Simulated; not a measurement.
# Cd2Mn4O8, PBE +U: a self-consistent calculation at fixed positions

Program: an electronic-structure code (development build), plane waves with its own PAW datasets. The cell is a known structure type with other elements put in, at an estimated volume. It was generated, and needn't be a real material.

## Input

Lengths are in Å, energies in eV and positions fractional. Keys for the starting density, mixing and convergence are left out.

```yaml
crystal:
  lattice:
    - [0.0, 4.4086095, 4.4086095]
    - [4.4086095, 0.0, 4.4086095]
    - [4.4086095, 4.4086095, 0.0]
  atoms:
    - { symbol: Cd, position: [0.0, 0.0, 0.0] }
    - { symbol: Cd, position: [0.25, 0.25, 0.25] }
    - { symbol: Mn, position: [0.625, 0.625, 0.625] }
    - { symbol: Mn, position: [0.125, 0.625, 0.625] }
    - { symbol: Mn, position: [0.625, 0.625, 0.125] }
    - { symbol: Mn, position: [0.625, 0.125, 0.625] }
    - { symbol: O, position: [0.394, 0.394, 0.394] }
    - { symbol: O, position: [0.432, 0.856, 0.856] }
    - { symbol: O, position: [0.394, 0.394, 0.818] }
    - { symbol: O, position: [0.856, 0.432, 0.856] }
    - { symbol: O, position: [0.818, 0.394, 0.394] }
    - { symbol: O, position: [0.856, 0.856, 0.856] }
    - { symbol: O, position: [0.394, 0.818, 0.394] }
    - { symbol: O, position: [0.856, 0.856, 0.432] }
kpoints:
  mp_grid: { grid: [4, 4, 4], shift: [0.0, 0.0, 0.0] }
magnetization:
  spin_polarized: true
scf:
  occupations: { method: cold, width: 0.0107 }
hamiltonian:
  pseudopotentials: { kind: paw }
  xc: pbe
  hubbard:
    projectors: all-electron-ortho-atomic
    sites: [{ species: Mn, l: d, u_eff: 3.46 }]
basis:
  ecutwfc: 420
```

## Result

- Free energy: -36638.1069 eV per cell, -2617.0076 eV per atom (its zero depends on the PAW datasets)
- Energy extrapolated to zero smearing: -36638.1070 eV per cell
- Valence electrons: 148
- k-points at the start of the run: 36 (the crystal's symmetry wasn't imposed)
- Spin: collinear
- Total spin moment of the cell: about 16.0 μB

Electrons near each atom are the smooth valence density's integral over a sphere (radii in Å: Cd 1.40, Mn 1.40, O 0.95). The spheres may overlap, only waves up to 11 Å⁻¹ are summed, and the values aren't ionic charges. The spin moments are the program's own, from other spheres that don't overlap.

| Atom | Electrons | Spin moment, μB |
|---|---|---|
| Cd 1 | 18.77 | 0.01 |
| Cd 2 | 18.77 | 0.01 |
| Mn 3 | 14.67 | 3.64 |
| Mn 4 | 14.67 | 3.64 |
| Mn 5 | 14.67 | 3.64 |
| Mn 6 | 14.67 | 3.64 |
| O 7 | 5.67 | -0.10 |
| O 8 | 5.67 | -0.10 |
| O 9 | 5.67 | -0.10 |
| O 10 | 5.67 | -0.10 |
| O 11 | 5.67 | -0.10 |
| O 12 | 5.67 | -0.10 |
| O 13 | 5.67 | -0.10 |
| O 14 | 5.67 | -0.10 |

Long-wave Fourier components of the smooth valence density, as its integral over the cell times exp(-iG·r), in electrons:

| h k l | d, Å | Re | Im |
|---|---|---|---|
| 0 0 1 | 5.091 | -6.52 | 6.52 |
| 0 1 0 | 5.091 | -6.52 | 6.52 |
| 1 0 0 | 5.091 | -6.52 | 6.52 |
| 1 1 1 | 5.091 | -6.52 | -6.52 |
| 0 1 -1 | 3.117 | 29.7 | 0.00 |
| 1 0 -1 | 3.117 | 29.7 | 0.00 |
| 1 1 2 | 3.117 | 29.7 | 0.00 |
| 1 2 1 | 3.117 | 29.7 | 0.00 |
| 1 -1 0 | 3.117 | 29.7 | 0.00 |
| 2 1 1 | 3.117 | 29.7 | 0.00 |
| 0 1 2 | 2.659 | 24.3 | 24.3 |
| 0 2 1 | 2.659 | 24.3 | 24.3 |
| 1 0 2 | 2.659 | 24.3 | 24.3 |
| 1 1 -1 | 2.659 | 24.3 | -24.3 |

This state isn't known to be the ground state.
